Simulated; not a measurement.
# Fe2O2, PBE +U: a self-consistent calculation at fixed positions

Program: an electronic-structure code (development build), plane waves with its own PAW datasets. The cell is a known structure type with other elements put in, at an estimated volume. It was generated, and needn't be a real material.

## Input

Lengths are in Å, energies in eV and positions fractional. Keys for the starting density, mixing and convergence are left out.

```yaml
crystal:
  lattice:
    - [4.30544953, 2.15272477, 2.15272477]
    - [2.15272477, 4.30544953, 2.15272477]
    - [2.15272477, 2.15272477, 4.30544953]
  atoms:
    - { symbol: Fe, position: [0.0, 0.0, 0.0], spin: 4.0 }
    - { symbol: Fe, position: [0.5, 0.5, 0.5], spin: -4.0 }
    - { symbol: O, position: [0.25, 0.25, 0.25] }
    - { symbol: O, position: [0.75, 0.75, 0.75] }
kpoints:
  mp_grid: { grid: [7, 7, 7], shift: [0.0, 0.0, 0.0] }
magnetization:
  spin_polarized: true
scf:
  occupations: { method: fermi_dirac, width: 0.0265 }
hamiltonian:
  pseudopotentials: { kind: paw }
  xc: pbe
  hubbard:
    projectors: all-electron-ortho-atomic
    sites: [{ species: Fe, l: d, u_eff: 6.85 }]
basis:
  ecutwfc: 420
```

## Result

- Free energy: -10091.1931 eV per cell, -2522.7983 eV per atom (its zero depends on the PAW datasets)
- Energy extrapolated to zero smearing: -10091.1931 eV per cell
- Valence electrons: 44
- k-points at the start of the run: 172 (the crystal's symmetry wasn't imposed)
- Spin: collinear
- Total spin moment of the cell: about 0.0 μB

Electrons near each atom are the smooth valence density's integral over a sphere (radii in Å: Fe 1.40, O 0.95). The spheres may overlap, only waves up to 11 Å⁻¹ are summed, and the values aren't ionic charges. The spin moments are the program's own, from other spheres that don't overlap.

| Atom | Electrons | Spin moment, μB |
|---|---|---|
| Fe 1 | 15.45 | 3.48 |
| Fe 2 | 15.45 | -3.48 |
| O 3 | 5.76 | 0.00 |
| O 4 | 5.76 | 0.00 |

Long-wave Fourier components of the smooth valence density, as its integral over the cell times exp(-iG·r), in electrons:

| h k l | d, Å | Re | Im |
|---|---|---|---|
| 0 1 0 | 2.596 | 0.13 | 0.00 |
| 0 0 1 | 2.596 | -0.13 | 0.00 |
| 2 2 2 | 2.486 | 12.2 | 0.00 |
| 1 0 1 | 2.486 | 12.4 | 0.00 |
| 1 1 0 | 2.486 | 12.4 | 0.00 |
| 0 1 1 | 2.486 | 12.5 | 0.00 |
| 1 2 1 | 2.153 | 24.7 | 0.00 |
| 2 1 1 | 2.153 | 24.8 | 0.00 |
| 1 1 2 | 2.153 | 24.7 | 0.00 |
| 2 1 2 | 1.976 | 0.13 | 0.00 |
| 2 2 1 | 1.976 | -0.13 | 0.00 |
| 2 2 3 | 1.657 | -0.12 | 0.00 |
| 2 3 2 | 1.657 | 0.12 | 0.00 |
| 3 3 2 | 1.522 | 15.8 | 0.00 |

This state isn't known to be the ground state.
